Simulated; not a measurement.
# Ba2O6TbHg, PBE: a self-consistent calculation at fixed positions

Program: an electronic-structure code (development build), plane waves with its own PAW datasets. The cell is a known structure type with other elements put in, then strained and with its atoms displaced. It was generated, and needn't be a real material.

## Input

Lengths are in Å, energies in eV and positions fractional. Keys for the starting density, mixing and convergence are left out.

```yaml
crystal:
  lattice:
    - [0.100895, 4.348971, 4.27909]
    - [4.260777, 0.022958, 4.357027]
    - [4.253515, 4.419647, 0.03022]
  atoms:
    - { symbol: Ba, position: [0.273003, 0.249666, 0.262045] }
    - { symbol: Ba, position: [0.762672, 0.7283, 0.742193] }
    - { symbol: O, position: [0.805283, 0.223392, 0.230765] }
    - { symbol: O, position: [0.251419, 0.726388, 0.216801] }
    - { symbol: O, position: [0.230868, 0.777256, 0.736458] }
    - { symbol: O, position: [0.767073, 0.255757, 0.761156] }
    - { symbol: O, position: [0.24647, 0.264284, 0.75379] }
    - { symbol: O, position: [0.723251, 0.765023, 0.269493] }
    - { symbol: Tb, position: [0.516801, 0.459165, 0.523689] }
    - { symbol: Hg, position: [0.99406, 0.010262, 0.004491] }
kpoints:
  mp_grid: { grid: [4, 4, 4], shift: [0.0, 0.5, 0.5] }
magnetization:
  spin_polarized: false
scf:
  occupations: { method: fermi_dirac }
  lower_state_search: "off"
hamiltonian:
  pseudopotentials: { kind: paw }
  xc: pbe
basis:
  ecutwfc: 420
```

## Result

- Free energy: -39059.0793 eV per cell, -3905.9079 eV per atom (its zero depends on the PAW datasets)
- Energy extrapolated to zero smearing: -39058.7097 eV per cell
- Valence electrons: 95
- k-points at the start of the run: 32
- Spin: not polarised

Electrons near each atom are the smooth valence density's integral over a sphere (radii in Å: Ba 1.40, O 0.95, Tb 1.40, Hg 1.40). The spheres may overlap, only waves up to 11 Å⁻¹ are summed, and the values aren't ionic charges.

| Atom | Electrons |
|---|---|
| Ba 1 | 7.36 |
| Ba 2 | 7.35 |
| O 3 | 5.72 |
| O 4 | 5.57 |
| O 5 | 5.57 |
| O 6 | 5.65 |
| O 7 | 5.65 |
| O 8 | 5.56 |
| Tb 9 | 17.25 |
| Hg 10 | 19.17 |

Long-wave Fourier components of the smooth valence density, as its integral over the cell times exp(-iG·r), in electrons:

| h k l | d, Å | Re | Im |
|---|---|---|---|
| 1 1 1 | 5.017 | 5.42 | -0.77 |
| 0 1 0 | 4.980 | 1.51 | -4.95 |
| 0 0 1 | 4.967 | 1.59 | 1.95 |
| 1 0 0 | 4.860 | 2.97 | 1.81 |
| 1 0 1 | 4.372 | 28.8 | -2.07 |
| 1 1 0 | 4.302 | 28.9 | 0.95 |
| 0 1 1 | 4.205 | 28.7 | -1.98 |
| 0 1 -1 | 3.084 | 21.2 | 4.18 |
| 1 1 2 | 3.065 | 22.7 | -6.52 |
| 2 1 1 | 3.049 | 21.9 | -4.01 |
| 1 2 1 | 3.046 | 20.9 | 4.27 |
| 1 -1 0 | 2.998 | 21.4 | -0.49 |
| 1 0 -1 | 2.969 | 21.9 | -0.12 |
| 1 0 2 | 2.641 | -2.21 | 3.43 |

This state isn't known to be the ground state.
